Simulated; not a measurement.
# Y2Ir2N6, r2SCAN: a self-consistent calculation at fixed positions

Program: an electronic-structure code (development build), plane waves with its own PAW datasets. The cell is a known structure type with other elements put in, then strained and with its atoms displaced. It was generated, and needn't be a real material.

## Input

Lengths are in Å, energies in eV and positions fractional. Keys for the starting density, mixing and convergence are left out.

```yaml
crystal:
  lattice:
    - [3.378131, -0.14466, 0.065031]
    - [1.915798, -5.308492, -0.1446]
    - [-0.150878, -0.262179, -7.500297]
  atoms:
    - { symbol: "Y", position: [0.751424, 0.516217, 0.737782] }
    - { symbol: "Y", position: [0.231813, 0.508477, 0.258466] }
    - { symbol: Ir, position: [0.965839, 0.001659, 0.012245] }
    - { symbol: Ir, position: [0.962423, 0.004228, 0.492718] }
    - { symbol: "N", position: [0.088167, 0.843507, 0.727819] }
    - { symbol: "N", position: [0.934618, 0.136808, 0.258799] }
    - { symbol: "N", position: [0.355891, 0.264693, 0.548635] }
    - { symbol: "N", position: [0.682552, 0.725753, 0.059124] }
    - { symbol: "N", position: [0.608754, 0.720466, 0.462793] }
    - { symbol: "N", position: [0.38973, 0.251388, 0.951723] }
kpoints:
  mp_grid: { grid: [6, 4, 3], shift: [0.5, 0.5, 0.0] }
magnetization:
  spin_polarized: false
scf:
  occupations: { method: fermi_dirac }
  lower_state_search: "off"
hamiltonian:
  pseudopotentials: { kind: paw }
  xc: r2scan
basis:
  ecutwfc: 500
```

## Result

- Free energy: -33925.8258 eV per cell, -3392.5826 eV per atom (its zero depends on the PAW datasets)
- Energy extrapolated to zero smearing: -33925.7288 eV per cell
- Valence electrons: 86
- k-points at the start of the run: 36
- Spin: not polarised

Electrons near each atom are the smooth valence density's integral over a sphere (radii in Å: Y 1.40, Ir 1.40, N 1.02). The spheres may overlap, only waves up to 11 Å⁻¹ are summed, and the values aren't ionic charges.

| Atom | Electrons |
|---|---|
| Y 1 | 8.91 |
| Y 2 | 8.89 |
| Ir 3 | 16.02 |
| Ir 4 | 16.39 |
| N 5 | 4.87 |
| N 6 | 4.96 |
| N 7 | 4.71 |
| N 8 | 4.72 |
| N 9 | 4.74 |
| N 10 | 4.73 |

Long-wave Fourier components of the smooth valence density, as its integral over the cell times exp(-iG·r), in electrons:

| h k l | d, Å | Re | Im |
|---|---|---|---|
| 0 0 1 | 7.482 | -2.38 | -1.88 |
| 0 1 0 | 5.212 | 14.8 | 1.08 |
| 0 1 1 | 4.427 | -0.97 | -2.01 |
| 0 1 -1 | 4.140 | 2.88 | 1.30 |
| 0 0 2 | 3.741 | 15.5 | -2.60 |
| 1 1 0 | 3.289 | 16.5 | 4.42 |
| 0 1 2 | 3.147 | 27.6 | -1.95 |
| 1 0 0 | 3.124 | 17.6 | 4.58 |
| 1 1 -1 | 3.034 | -6.26 | 2.84 |
| 1 1 1 | 2.989 | 3.61 | 0.06 |
| 1 0 -1 | 2.949 | 4.02 | 3.35 |
| 0 1 -2 | 2.941 | 22.0 | -1.03 |
| 1 0 1 | 2.821 | -3.13 | -1.08 |
| 0 2 0 | 2.606 | 12.4 | -3.62 |

This state isn't known to be the ground state.
